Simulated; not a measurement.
# S6PdTa2, r2SCAN: a self-consistent calculation at fixed positions

Program: an electronic-structure code (development build), plane waves with its own PAW datasets. The cell matches entry 4344384 of the Crystallography Open Database, at 1.022 times its volume per atom.

## Input

Lengths are in Å, energies in eV and positions fractional. Keys for the starting density, mixing and convergence are left out.

```yaml
crystal:
  lattice:
    - [0.0, 3.295696, 0.0]
    - [5.936181, -1.647848, 0.0]
    - [-1.584009, 1.647848, -9.051229]
  atoms:
    - { symbol: S, position: [0.01129, 0.78154, 0.75896] }
    - { symbol: S, position: [0.98871, 0.21846, 0.24104] }
    - { symbol: Pd, position: [0.0, 0.0, 0.0] }
    - { symbol: S, position: [0.78096, 0.68914, 0.12722] }
    - { symbol: S, position: [0.21904, 0.31086, 0.87278] }
    - { symbol: Ta, position: [0.31514, 0.92395, 0.29367] }
    - { symbol: Ta, position: [0.68486, 0.07605, 0.70633] }
    - { symbol: S, position: [0.34127, 0.22245, 0.53991] }
    - { symbol: S, position: [0.65873, 0.77755, 0.46009] }
kpoints:
  mp_grid: { grid: [6, 3, 2], shift: [0.5, 0.5, 0.5] }
magnetization:
  spin_polarized: false
scf:
  occupations: { method: fermi_dirac }
  lower_state_search: "off"
hamiltonian:
  pseudopotentials: { kind: paw }
  xc: r2scan
basis:
  ecutwfc: 500
```

## Result

- Free energy: -32318.0533 eV per cell, -3590.8948 eV per atom (its zero depends on the PAW datasets)
- Energy extrapolated to zero smearing: -32318.0501 eV per cell
- Valence electrons: 80
- k-points at the start of the run: 18
- Spin: not polarised

Electrons near each atom are the smooth valence density's integral over a sphere (radii in Å: S 1.32, Pd 1.40, Ta 1.40). The spheres may overlap, only waves up to 11 Å⁻¹ are summed, and the values aren't ionic charges.

| Atom | Electrons |
|---|---|
| S 1 | 5.42 |
| S 2 | 5.42 |
| Pd 3 | 17.49 |
| S 4 | 5.44 |
| S 5 | 5.44 |
| Ta 6 | 11.19 |
| Ta 7 | 11.19 |
| S 8 | 5.44 |
| S 9 | 5.44 |

Long-wave Fourier components of the smooth valence density, as its integral over the cell times exp(-iG·r), in electrons:

| h k l | d, Å | Re | Im |
|---|---|---|---|
| 0 0 1 | 9.051 | 8.23 | 0.00 |
| 0 1 0 | 5.847 | 34.4 | 0.00 |
| 0 1 -1 | 5.350 | -1.51 | 0.00 |
| 0 1 1 | 4.566 | 14.3 | 0.00 |
| 0 0 2 | 4.526 | -2.26 | 0.00 |
| 0 1 -2 | 3.921 | 2.31 | 0.00 |
| 0 1 2 | 3.313 | -0.12 | 0.00 |
| 1 0 0 | 3.150 | 10.2 | 0.00 |
| 1 -1 1 | 3.150 | 10.2 | 0.00 |
| 1 0 1 | 3.100 | 10.9 | 0.00 |
| 1 -1 0 | 3.100 | 10.9 | 0.00 |
| 0 0 3 | 3.017 | 12.6 | 0.00 |
| 0 2 -1 | 2.934 | 5.12 | 0.00 |
| 0 2 0 | 2.924 | 5.85 | 0.00 |

This state isn't known to be the ground state.
